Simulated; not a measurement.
# Si2Pd2Yb2, r2SCAN: a self-consistent calculation at fixed positions

Program: an electronic-structure code (development build), plane waves with its own PAW datasets. The cell is a known structure type with other elements put in, at an estimated volume. It was generated, and needn't be a real material.

## Input

Lengths are in Å, energies in eV and positions fractional. Keys for the starting density, mixing and convergence are left out.

```yaml
crystal:
  lattice:
    - [-2.143074, 3.422972, 3.690552]
    - [4.286148, 0.0, 0.0]
    - [2.143074, 3.422972, -3.690552]
  atoms:
    - { symbol: Si, position: [0.656, 0.341, 0.974] }
    - { symbol: Si, position: [0.026, 0.341, 0.344] }
    - { symbol: Pd, position: [0.2275, 0.0057, 0.2161] }
    - { symbol: Pd, position: [0.7839, 0.0057, 0.7725] }
    - { symbol: Yb, position: [0.6371, 0.6371, 0.3629] }
    - { symbol: Yb, position: [0.2077, 0.7077, 0.7923] }
kpoints:
  mp_grid: { grid: [4, 5, 4], shift: [0.0, 0.5, 0.0] }
magnetization:
  spin_polarized: false
scf:
  occupations: { method: fermi_dirac }
  lower_state_search: standard
hamiltonian:
  pseudopotentials: { kind: paw }
  xc: r2scan
basis:
  ecutwfc: 500
```

## Result

- Free energy: -42866.9551 eV per cell, -7144.4925 eV per atom (its zero depends on the PAW datasets)
- Energy extrapolated to zero smearing: -42866.8248 eV per cell
- Valence electrons: 92
- k-points at the start of the run: 27
- Spin: not polarised

Electrons near each atom are the smooth valence density's integral over a sphere (radii in Å: Si 1.40, Pd 1.40, Yb 1.40). The spheres may overlap, only waves up to 11 Å⁻¹ are summed, and the values aren't ionic charges.

| Atom | Electrons |
|---|---|
| Si 1 | 3.56 |
| Si 2 | 3.56 |
| Pd 3 | 17.54 |
| Pd 4 | 17.54 |
| Yb 5 | 22.14 |
| Yb 6 | 22.10 |

Long-wave Fourier components of the smooth valence density, as its integral over the cell times exp(-iG·r), in electrons:

| h k l | d, Å | Re | Im |
|---|---|---|---|
| 0 0 1 | 5.019 | -1.45 | 2.62 |
| 1 0 0 | 5.019 | -1.45 | -2.62 |
| 0 1 0 | 3.707 | 8.24 | 27.7 |
| 1 -1 -1 | 3.707 | 8.25 | 27.7 |
| 1 0 -1 | 3.691 | 6.79 | -26.2 |
| 0 1 1 | 3.633 | 3.28 | 0.00 |
| 1 -1 0 | 3.633 | 3.28 | 0.00 |
| 1 0 1 | 3.423 | 9.04 | 0.00 |
| 0 1 -1 | 2.589 | 14.4 | -7.88 |
| 1 1 0 | 2.589 | 14.4 | -7.88 |
| 1 -1 -2 | 2.589 | 14.4 | -7.88 |
| 2 -1 -1 | 2.589 | 14.4 | -7.88 |
| 2 -1 0 | 2.515 | -31.5 | 26.4 |
| 0 1 2 | 2.515 | -31.5 | -26.4 |

This state isn't known to be the ground state.
